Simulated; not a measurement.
# O3LaV, PBE with spin-orbit coupling: a self-consistent calculation at fixed positions

Program: an electronic-structure code (development build), plane waves with its own PAW datasets. The cell is strained, with displaced atoms. It was generated, and needn't be a real material.

## Input

Lengths are in Å, energies in eV and positions fractional. Keys for the starting density, mixing and convergence are left out.

```yaml
crystal:
  lattice:
    - [3.919413, -0.011324, 0.020482]
    - [-0.011324, 3.943965, -0.032748]
    - [0.020482, -0.032748, 3.956392]
  atoms:
    - { symbol: O, position: [0.51462, 0.518165, 0.982836] }
    - { symbol: O, position: [0.992667, 0.499504, 0.490231] }
    - { symbol: O, position: [0.508346, 0.011848, 0.468009] }
    - { symbol: La, position: [0.996819, 0.01709, 0.003234] }
    - { symbol: V, position: [0.492863, 0.489698, 0.500536], spin: 2, spin_axis: [0.00518, -0.00828, 0.99995] }
kpoints:
  mp_grid: { grid: [5, 5, 5], shift: [0.0, 0.5, 0.0] }
magnetization:
  noncollinear: true
  spin_orbit: true
scf:
  occupations: { method: fermi_dirac, width: 0.1121 }
hamiltonian:
  pseudopotentials: { kind: paw_fr }
  xc: pbe
basis:
  ecutwfc: 420
```

## Result

- Free energy: -10876.9945 eV per cell, -2175.3989 eV per atom (its zero depends on the PAW datasets)
- Energy extrapolated to zero smearing: -10876.9313 eV per cell
- Valence electrons: 42
- k-points at the start of the run: 125
- Spin: spinor wavefunctions
- Total spin moment of the cell: about (0.0, 0.0, 1.9) μB

Electrons near each atom are the smooth valence density's integral over a sphere (radii in Å: O 0.95, La 1.40, V 1.40). The spheres may overlap, only waves up to 11 Å⁻¹ are summed, and the values aren't ionic charges. The spin moments are the program's own, under a smooth weight round each atom that overlaps its neighbours', so an atom can show some of a neighbour's spin and they needn't add up to the total.

| Atom | Electrons | Spin moment (x, y, z), μB |
|---|---|---|
| O 1 | 5.71 | 0.00, 0.00, 0.18 |
| O 2 | 5.72 | 0.00, 0.00, 0.18 |
| O 3 | 5.72 | 0.00, 0.00, 0.19 |
| La 4 | 8.11 | 0.00, 0.00, 0.08 |
| V 5 | 13.26 | 0.01, -0.01, 1.43 |

Long-wave Fourier components of the smooth valence density, as the integral over the cell of the density times exp(-iG·r), in electrons:

| h k l | d, Å | Re | Im |
|---|---|---|---|
| 0 0 1 | 3.956 | -8.98 | -0.89 |
| 0 1 0 | 3.943 | -9.06 | -1.08 |
| 1 0 0 | 3.919 | -9.03 | 0.66 |
| 0 1 -1 | 2.816 | 7.41 | 2.14 |
| 1 0 1 | 2.799 | 7.09 | 0.43 |
| 1 -1 0 | 2.788 | 7.06 | 0.11 |
| 1 1 0 | 2.772 | 6.91 | 0.01 |
| 0 1 1 | 2.770 | 7.00 | -0.21 |
| 1 0 -1 | 2.770 | 6.96 | 0.37 |
| 1 -1 1 | 2.299 | 6.31 | 2.06 |
| 1 1 -1 | 2.275 | 6.01 | -3.22 |
| 1 1 1 | 2.266 | 6.26 | -0.63 |
| 1 -1 -1 | 2.259 | 6.15 | -0.58 |
| 0 0 2 | 1.978 | 15.6 | 2.08 |

This state isn't known to be the ground state.
